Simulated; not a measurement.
# Re2S, r2SCAN: a self-consistent calculation at fixed positions

Program: an electronic-structure code (development build), plane waves with its own PAW datasets. The cell is a known structure type with other elements put in, at an estimated volume. It was generated, and needn't be a real material.

## Input

Lengths are in Å, energies in eV and positions fractional. Keys for the starting density, mixing and convergence are left out.

```yaml
crystal:
  lattice:
    - [0.0, 3.23841, 3.23841]
    - [3.23841, 0.0, 3.23841]
    - [3.23841, 3.23841, 0.0]
  atoms:
    - { symbol: Re, position: [0.25, 0.25, 0.25] }
    - { symbol: Re, position: [0.75, 0.75, 0.75] }
    - { symbol: S, position: [0.0, 0.0, 0.0] }
kpoints:
  mp_grid: { grid: [5, 5, 5], shift: [0.0, 0.0, 0.0] }
magnetization:
  spin_polarized: false
scf:
  occupations: { method: gaussian, width: 0.022 }
  lower_state_search: "off"
hamiltonian:
  pseudopotentials: { kind: paw }
  xc: r2scan
basis:
  ecutwfc: 500
```

## Result

- Free energy: -22660.0075 eV per cell, -7553.3358 eV per atom (its zero depends on the PAW datasets)
- Energy extrapolated to zero smearing: -22660.0069 eV per cell
- Valence electrons: 36
- k-points at the start of the run: 10
- Spin: not polarised

Electrons near each atom are the smooth valence density's integral over a sphere (radii in Å: Re 1.40, S 1.32). The spheres may overlap, only waves up to 11 Å⁻¹ are summed, and the values aren't ionic charges.

| Atom | Electrons |
|---|---|
| Re 1 | 13.08 |
| Re 2 | 13.08 |
| S 3 | 5.17 |

Long-wave Fourier components of the smooth valence density, as its integral over the cell times exp(-iG·r), in electrons:

| h k l | d, Å | Re | Im |
|---|---|---|---|
| 0 1 0 | 3.739 | 3.36 | 0.00 |
| 1 0 0 | 3.739 | 3.36 | 0.00 |
| 0 0 1 | 3.739 | 3.36 | 0.00 |
| 1 1 1 | 3.739 | 3.36 | 0.00 |
| 1 1 0 | 3.238 | -14.7 | 0.00 |
| 0 1 1 | 3.238 | -14.7 | 0.00 |
| 1 0 1 | 3.238 | -14.7 | 0.00 |
| 0 1 -1 | 2.290 | 12.8 | 0.00 |
| 1 0 -1 | 2.290 | 12.8 | 0.00 |
| 1 2 1 | 2.290 | 12.8 | 0.00 |
| 1 -1 0 | 2.290 | 12.8 | 0.00 |
| 2 1 1 | 2.290 | 12.8 | 0.00 |
| 1 1 2 | 2.290 | 12.8 | 0.00 |
| 0 2 1 | 1.953 | 0.58 | 0.00 |

This state isn't known to be the ground state.
